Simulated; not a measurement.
# S6, PBE: a self-consistent calculation at fixed positions

Program: an electronic-structure code (development build), plane waves with its own PAW datasets. The cell is strained, with displaced atoms. It was generated, and needn't be a real material.

## Input

Lengths are in Å, energies in eV and positions fractional. Keys for the starting density, mixing and convergence are left out.

```yaml
crystal:
  lattice:
    - [5.769433, 3.238041, 1.412464]
    - [-5.57205, 2.946671, 1.301004]
    - [-0.153642, -6.299239, 1.609494]
  atoms:
    - { symbol: S, position: [0.591678, 0.381451, 0.237487] }
    - { symbol: S, position: [0.24922, 0.590402, 0.358951] }
    - { symbol: S, position: [0.370896, 0.256544, 0.608331] }
    - { symbol: S, position: [0.443601, 0.675616, 0.781061] }
    - { symbol: S, position: [0.772258, 0.440664, 0.658862] }
    - { symbol: S, position: [0.652367, 0.750288, 0.448721] }
kpoints:
  mp_grid: { grid: [5, 5, 5], shift: [0.5, 0.5, 0.5] }
magnetization:
  spin_polarized: false
scf:
  occupations: { method: gaussian, width: 0.0254 }
  lower_state_search: "off"
hamiltonian:
  pseudopotentials: { kind: paw }
  xc: pbe
basis:
  ecutwfc: 420
```

## Result

- Free energy: -5411.2162 eV per cell, -901.8694 eV per atom (its zero depends on the PAW datasets)
- Energy extrapolated to zero smearing: -5411.2162 eV per cell
- Valence electrons: 36
- k-points at the start of the run: 63
- Spin: not polarised

Electrons near each atom are the smooth valence density's integral over a sphere (radii in Å: S 1.32). The spheres may overlap, only waves up to 11 Å⁻¹ are summed, and the values aren't ionic charges.

| Atom | Electrons |
|---|---|
| S 1 | 5.45 |
| S 2 | 5.38 |
| S 3 | 5.25 |
| S 4 | 5.28 |
| S 5 | 5.23 |
| S 6 | 5.62 |

Long-wave Fourier components of the smooth valence density, as its integral over the cell times exp(-iG·r), in electrons:

| h k l | d, Å | Re | Im |
|---|---|---|---|
| 1 -1 0 | 5.664 | 4.23 | -0.39 |
| 1 0 -1 | 5.599 | 3.62 | 0.35 |
| 0 1 -1 | 5.351 | 3.67 | -1.45 |
| 0 0 1 | 4.005 | -9.57 | 1.34 |
| 1 0 0 | 3.946 | -10.3 | 1.08 |
| 0 1 0 | 3.862 | -10.4 | 1.42 |
| 2 -1 -1 | 3.311 | -6.48 | 0.04 |
| 1 -1 -1 | 3.273 | -2.01 | -0.18 |
| 1 -1 1 | 3.266 | -1.75 | 0.21 |
| 1 -2 1 | 3.158 | -5.36 | 1.57 |
| 1 1 -2 | 3.124 | -5.99 | -0.63 |
| 1 1 -1 | 3.093 | -1.34 | 1.35 |
| 2 -1 0 | 2.843 | 0.64 | 0.42 |
| 1 0 -2 | 2.836 | 0.29 | 0.27 |

This state isn't known to be the ground state.
